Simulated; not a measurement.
# ReO6Sr2Zn, a composed functional: a self-consistent calculation at fixed positions

Program: an electronic-structure code (development build), plane waves with its own PAW datasets. The cell is strained, with displaced atoms. It was generated, and needn't be a real material.

## Input

Lengths are in Å, energies in eV and positions fractional. Keys for the starting density, mixing and convergence are left out.

```yaml
crystal:
  lattice:
    - [0.059903, 5.564996, 0.065677]
    - [5.666518, 0.059903, 0.016765]
    - [2.851182, 2.765326, -3.794468]
  atoms:
    - { symbol: Re, position: [0.493853, 0.484682, 0.015049] }
    - { symbol: O, position: [0.266932, 0.238626, 0.477574] }
    - { symbol: O, position: [0.774105, 0.689273, 0.545638] }
    - { symbol: O, position: [0.300072, 0.341078, 0.948585] }
    - { symbol: O, position: [0.337902, 0.794045, 0.984365] }
    - { symbol: O, position: [0.783137, 0.731498, 0.991101] }
    - { symbol: O, position: [0.759837, 0.216227, 0.942347] }
    - { symbol: Sr, position: [0.753746, 0.28143, 0.459349] }
    - { symbol: Sr, position: [0.285615, 0.745135, 0.486172] }
    - { symbol: Zn, position: [0.016204, 0.997419, 0.950334] }
kpoints:
  mp_grid: { grid: [4, 4, 5], shift: [0.5, 0.5, 0.0] }
magnetization:
  spin_polarized: false
scf:
  occupations: { method: fermi_dirac, width: 0.0356 }
  lower_state_search: "off"
hamiltonian:
  pseudopotentials: { kind: paw }
  xc: { exchange: { rpw86: 0.48, pbe: 0.52 }, correlation: pbe }
basis:
  ecutwfc: 420
```

## Result

- Free energy: -24785.7390 eV per cell, -2478.5739 eV per atom (its zero depends on the PAW datasets)
- Energy extrapolated to zero smearing: -24785.7219 eV per cell
- Valence electrons: 83
- k-points at the start of the run: 40
- Spin: not polarised

Electrons near each atom are the smooth valence density's integral over a sphere (radii in Å: Re 1.40, O 0.95, Sr 1.40, Zn 1.40). The spheres may overlap, only waves up to 11 Å⁻¹ are summed, and the values aren't ionic charges.

| Atom | Electrons |
|---|---|
| Re 1 | 15.62 |
| O 2 | 5.91 |
| O 3 | 5.79 |
| O 4 | 6.01 |
| O 5 | 5.76 |
| O 6 | 5.77 |
| O 7 | 5.72 |
| Sr 8 | 8.12 |
| Sr 9 | 8.10 |
| Zn 10 | 12.36 |

Long-wave Fourier components of the smooth valence density, as its integral over the cell times exp(-iG·r), in electrons:

| h k l | d, Å | Re | Im |
|---|---|---|---|
| 0 1 0 | 4.569 | -5.05 | -0.27 |
| 1 0 0 | 4.555 | -5.18 | -0.09 |
| 0 1 1 | 4.545 | -0.07 | 3.99 |
| 1 0 1 | 4.453 | -4.25 | 3.63 |
| 1 1 1 | 4.012 | 16.3 | 5.28 |
| 1 -1 0 | 3.928 | 16.8 | -2.30 |
| 0 0 1 | 3.835 | 17.1 | 4.87 |
| 0 2 1 | 2.833 | 17.7 | 7.49 |
| 1 1 0 | 2.802 | 15.4 | -1.03 |
| 2 0 1 | 2.781 | 16.7 | 2.88 |
| 1 -1 -1 | 2.762 | 15.4 | -0.16 |
| 1 1 2 | 2.743 | 11.9 | 6.88 |
| 1 -1 1 | 2.726 | 14.8 | 6.29 |
| 1 2 1 | 2.428 | 10.3 | -2.33 |

This state isn't known to be the ground state.
